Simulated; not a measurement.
# V2O2Cl2, PBE: a self-consistent calculation at fixed positions

Program: an electronic-structure code (development build), plane waves with its own PAW datasets. The cell is a known structure type with other elements put in, then strained and with its atoms displaced. It was generated, and needn't be a real material.

## Input

Lengths are in Å, energies in eV and positions fractional. Keys for the starting density, mixing and convergence are left out.

```yaml
crystal:
  lattice:
    - [3.738648, 0.047056, 0.032749]
    - [0.042133, 3.329743, -0.065292]
    - [0.07309, -0.162748, 7.985284]
  atoms:
    - { symbol: V, position: [0.262324, 0.24426, 0.100417] }
    - { symbol: V, position: [0.743666, 0.757034, 0.89854] }
    - { symbol: O, position: [0.254515, 0.757166, 0.965811] }
    - { symbol: O, position: [0.76707, 0.216835, 0.027248] }
    - { symbol: Cl, position: [0.263623, 0.749027, 0.337745] }
    - { symbol: Cl, position: [0.747387, 0.24667, 0.677297] }
kpoints:
  mp_grid: { grid: [5, 5, 3], shift: [0.5, 0.0, 0.0] }
magnetization:
  spin_polarized: false
scf:
  occupations: { method: fermi_dirac }
  lower_state_search: "off"
hamiltonian:
  pseudopotentials: { kind: paw }
  xc: pbe
basis:
  ecutwfc: 420
```

## Result

- Free energy: -9122.8555 eV per cell, -1520.4759 eV per atom (its zero depends on the PAW datasets)
- Energy extrapolated to zero smearing: -9122.6980 eV per cell
- Valence electrons: 52
- k-points at the start of the run: 38
- Spin: not polarised

Electrons near each atom are the smooth valence density's integral over a sphere (radii in Å: V 1.40, O 0.95, Cl 1.28). The spheres may overlap, only waves up to 11 Å⁻¹ are summed, and the values aren't ionic charges.

| Atom | Electrons |
|---|---|
| V 1 | 12.75 |
| V 2 | 13.04 |
| O 3 | 5.82 |
| O 4 | 5.84 |
| Cl 5 | 6.18 |
| Cl 6 | 6.23 |

Long-wave Fourier components of the smooth valence density, as its integral over the cell times exp(-iG·r), in electrons:

| h k l | d, Å | Re | Im |
|---|---|---|---|
| 0 0 1 | 7.979 | 24.4 | 0.59 |
| 0 0 2 | 3.990 | 10.2 | 0.97 |
| 1 0 0 | 3.737 | -1.19 | 0.01 |
| 1 0 1 | 3.409 | -16.2 | 0.64 |
| 1 0 -1 | 3.360 | 15.4 | 0.01 |
| 0 1 0 | 3.327 | 1.97 | 0.10 |
| 0 1 -1 | 3.116 | 6.92 | -0.30 |
| 0 1 1 | 3.028 | -3.62 | -0.26 |
| 1 0 2 | 2.753 | -6.43 | -0.59 |
| 1 0 -2 | 2.703 | 6.83 | -0.35 |
| 0 0 3 | 2.660 | 7.74 | -0.43 |
| 0 1 -2 | 2.607 | 23.0 | 0.50 |
| 1 1 0 | 2.517 | -1.48 | 0.34 |
| 0 1 2 | 2.506 | -19.8 | 0.06 |

This state isn't known to be the ground state.
